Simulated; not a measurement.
# Hg2I4, PBE: a self-consistent calculation at fixed positions

Program: an electronic-structure code (development build), plane waves with its own PAW datasets. The cell matches entry 9015723 of the Crystallography Open Database, at 1.009 times its volume per atom.

## Input

Lengths are in Å, energies in eV and positions fractional. Keys for the starting density, mixing and convergence are left out.

```yaml
crystal:
  lattice:
    - [4.37277334, 0.0, 0.0]
    - [0.0, 4.37277334, 0.0]
    - [0.0, 0.0, 12.37314329]
  atoms:
    - { symbol: Hg, position: [0.25, 0.75, 0.25], spin: 0.1667 }
    - { symbol: Hg, position: [0.75, 0.25, 0.75], spin: 0.1667 }
    - { symbol: I, position: [0.25, 0.25, 0.3909], spin: 0.1667 }
    - { symbol: I, position: [0.25, 0.25, 0.8909], spin: 0.1667 }
    - { symbol: I, position: [0.75, 0.75, 0.6091], spin: 0.1667 }
    - { symbol: I, position: [0.75, 0.75, 0.1091], spin: 0.1667 }
kpoints:
  mp_grid: { grid: [4, 4, 2], shift: [0.5, 0.5, 0.0] }
magnetization:
  spin_polarized: true
scf:
  occupations: { method: fermi_dirac, width: 0.075 }
hamiltonian:
  pseudopotentials: { kind: paw }
  xc: pbe
basis:
  ecutwfc: 420
total_charge: 1.0
```

## Result

- Free energy: -57685.7830 eV per cell, -9614.2972 eV per atom (its zero depends on the PAW datasets)
- Energy extrapolated to zero smearing: -57685.7329 eV per cell
- Valence electrons: 107
- k-points at the start of the run: 6
- Spin: collinear, with every site's spin moment under 0.01 μB

Electrons near each atom are the smooth valence density's integral over a sphere (radii in Å: Hg 1.40, I 1.40). The spheres may overlap, only waves up to 11 Å⁻¹ are summed, and the values aren't ionic charges.

| Atom | Electrons |
|---|---|
| Hg 1 | 18.52 |
| Hg 2 | 18.52 |
| I 3 | 14.96 |
| I 4 | 14.96 |
| I 5 | 14.96 |
| I 6 | 14.96 |

Long-wave Fourier components of the smooth valence density, as its integral over the cell times exp(-iG·r), in electrons:

| h k l | d, Å | Re | Im |
|---|---|---|---|
| 0 0 2 | 6.187 | -23.5 | 0.00 |
| 0 1 1 | 4.123 | 30.4 | 0.00 |
| 0 1 -1 | 4.123 | -30.4 | 0.00 |
| 1 0 1 | 4.123 | -30.4 | 0.00 |
| 1 0 -1 | 4.123 | 30.4 | 0.00 |
| 0 1 2 | 3.571 | 45.1 | 0.00 |
| 0 1 -2 | 3.571 | -45.1 | 0.00 |
| 1 0 2 | 3.571 | 45.1 | 0.00 |
| 1 0 -2 | 3.571 | -45.1 | 0.00 |
| 0 0 4 | 3.093 | -12.6 | 0.00 |
| 1 1 0 | 3.092 | -15.7 | 0.00 |
| 1 -1 0 | 3.092 | 15.7 | 0.00 |
| 0 1 3 | 3.000 | -25.0 | 0.00 |
| 0 1 -3 | 3.000 | 25.0 | 0.00 |

This state isn't known to be the ground state.
